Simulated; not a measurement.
# Cd2Se4O10, PBE: a self-consistent calculation at fixed positions

Program: an electronic-structure code (development build), plane waves with its own PAW datasets. The cell matches entry 2010004 of the Crystallography Open Database, at 0.989 times its volume per atom.

## Input

Lengths are in Å, energies in eV and positions fractional. Keys for the starting density, mixing and convergence are left out.

```yaml
crystal:
  lattice:
    - [3.997736, 5.639379, 0.0]
    - [3.997736, -5.639379, 0.0]
    - [2.94291, 0.0, -5.22709]
  atoms:
    - { symbol: Cd, position: [0.58867, 0.41133, 0.75] }
    - { symbol: Cd, position: [0.41133, 0.58867, 0.25] }
    - { symbol: Se, position: [0.28494, 0.00388, 0.38141] }
    - { symbol: Se, position: [0.99612, 0.71506, 0.11859] }
    - { symbol: Se, position: [0.71506, 0.99612, 0.61859] }
    - { symbol: Se, position: [0.00388, 0.28494, 0.88141] }
    - { symbol: O, position: [0.4752, 0.9204, 0.2771] }
    - { symbol: O, position: [0.0796, 0.5248, 0.2229] }
    - { symbol: O, position: [0.5248, 0.0796, 0.7229] }
    - { symbol: O, position: [0.9204, 0.4752, 0.7771] }
    - { symbol: O, position: [0.4043, 0.2749, 0.1825] }
    - { symbol: O, position: [0.7251, 0.5957, 0.3175] }
    - { symbol: O, position: [0.5957, 0.7251, 0.8175] }
    - { symbol: O, position: [0.2749, 0.4043, 0.6825] }
    - { symbol: O, position: [0.0865, 0.9135, 0.25] }
    - { symbol: O, position: [0.9135, 0.0865, 0.75] }
kpoints:
  mp_grid: { grid: [3, 3, 4], shift: [0.0, 0.0, 0.0] }
magnetization:
  spin_polarized: false
scf:
  occupations: { method: fermi_dirac }
  lower_state_search: "off"
hamiltonian:
  pseudopotentials: { kind: paw }
  xc: pbe
basis:
  ecutwfc: 420
```

## Result

- Free energy: -44048.4834 eV per cell, -2753.0302 eV per atom (its zero depends on the PAW datasets)
- Energy extrapolated to zero smearing: -44048.4834 eV per cell
- Valence electrons: 164
- k-points at the start of the run: 14
- Spin: not polarised

Electrons near each atom are the smooth valence density's integral over a sphere (radii in Å: Cd 1.40, Se 1.40, O 0.95). The spheres may overlap, only waves up to 11 Å⁻¹ are summed, and the values aren't ionic charges.

| Atom | Electrons |
|---|---|
| Cd 1 | 18.68 |
| Cd 2 | 18.68 |
| Se 3 | 16.85 |
| Se 4 | 16.85 |
| Se 5 | 16.85 |
| Se 6 | 16.85 |
| O 7 | 5.79 |
| O 8 | 5.79 |
| O 9 | 5.79 |
| O 10 | 5.79 |
| O 11 | 5.80 |
| O 12 | 5.80 |
| O 13 | 5.80 |
| O 14 | 5.80 |
| O 15 | 5.80 |
| O 16 | 5.80 |

Long-wave Fourier components of the smooth valence density, as the integral over the cell of the density times exp(-iG·r), in electrons:

| h k l | d, Å | Re | Im |
|---|---|---|---|
| 0 1 0 | 5.927 | -10.8 | 0.00 |
| 1 0 0 | 5.927 | -10.8 | 0.00 |
| 1 -1 0 | 5.639 | 4.17 | 0.00 |
| 0 1 1 | 5.122 | 19.0 | 0.00 |
| 1 0 1 | 5.122 | -19.0 | 0.00 |
| 1 -1 1 | 3.834 | -19.8 | 0.00 |
| 1 -1 -1 | 3.834 | 19.8 | 0.00 |
| 1 1 0 | 3.484 | 4.25 | 0.00 |
| 1 -2 0 | 3.309 | -22.5 | 0.00 |
| 2 -1 0 | 3.309 | -22.5 | 0.00 |
| 0 1 -1 | 3.297 | -56.9 | 0.00 |
| 1 0 -1 | 3.297 | 56.9 | 0.00 |
| 0 2 1 | 3.218 | -60.0 | 0.00 |
| 2 0 1 | 3.218 | 60.0 | 0.00 |

This state isn't known to be the ground state.
